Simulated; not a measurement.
# KMgF3, BLYP: a self-consistent calculation at fixed positions

Program: an electronic-structure code (development build), plane waves with its own PAW datasets. The cell matches entry 9006363 of the Crystallography Open Database, at 1.044 times its volume per atom.

## Input

Lengths are in Å, energies in eV and positions fractional. Keys for the starting density, mixing and convergence are left out.

```yaml
crystal:
  lattice:
    - [4.043804, 0.0, 0.0]
    - [0.0, 4.043804, 0.0]
    - [0.0, 0.0, 4.043804]
  atoms:
    - { symbol: K, position: [0.5, 0.5, 0.5] }
    - { symbol: Mg, position: [0.0, 0.0, 0.0] }
    - { symbol: F, position: [0.5, 0.0, 0.0] }
    - { symbol: F, position: [0.0, 0.5, 0.0] }
    - { symbol: F, position: [0.0, 0.0, 0.5] }
kpoints:
  mp_grid: { grid: [5, 5, 5], shift: [0.5, 0.5, 0.5] }
magnetization:
  spin_polarized: false
scf:
  occupations: { method: fermi_dirac, width: 0.052 }
  lower_state_search: "off"
hamiltonian:
  pseudopotentials: { kind: paw }
  xc: blyp
basis:
  ecutwfc: 420
```

## Result

- Free energy: -5911.4293 eV per cell, -1182.2859 eV per atom (its zero depends on the PAW datasets)
- Energy extrapolated to zero smearing: -5911.4293 eV per cell
- Valence electrons: 40
- k-points at the start of the run: 10
- Spin: not polarised

Electrons near each atom are the smooth valence density's integral over a sphere (radii in Å: K 1.40, Mg 1.40, F 0.96). The spheres may overlap, only waves up to 11 Å⁻¹ are summed, and the values aren't ionic charges.

| Atom | Electrons |
|---|---|
| K 1 | 7.85 |
| Mg 2 | 9.70 |
| F 3 | 6.75 |
| F 4 | 6.75 |
| F 5 | 6.75 |

Long-wave Fourier components of the smooth valence density, as its integral over the cell times exp(-iG·r), in electrons:

| h k l | d, Å | Re | Im |
|---|---|---|---|
| 0 0 1 | 4.044 | 7.83 | 0.00 |
| 0 1 0 | 4.044 | 7.83 | 0.00 |
| 1 0 0 | 4.044 | 7.83 | 0.00 |
| 0 1 1 | 2.859 | 6.36 | 0.00 |
| 0 1 -1 | 2.859 | 6.36 | 0.00 |
| 1 0 1 | 2.859 | 6.36 | 0.00 |
| 1 0 -1 | 2.859 | 6.36 | 0.00 |
| 1 1 0 | 2.859 | 6.36 | 0.00 |
| 1 -1 0 | 2.859 | 6.36 | 0.00 |
| 1 1 1 | 2.335 | -11.5 | 0.00 |
| 1 1 -1 | 2.335 | -11.5 | 0.00 |
| 1 -1 1 | 2.335 | -11.5 | 0.00 |
| 1 -1 -1 | 2.335 | -11.5 | 0.00 |
| 0 0 2 | 2.022 | 21.0 | 0.00 |

This state isn't known to be the ground state.
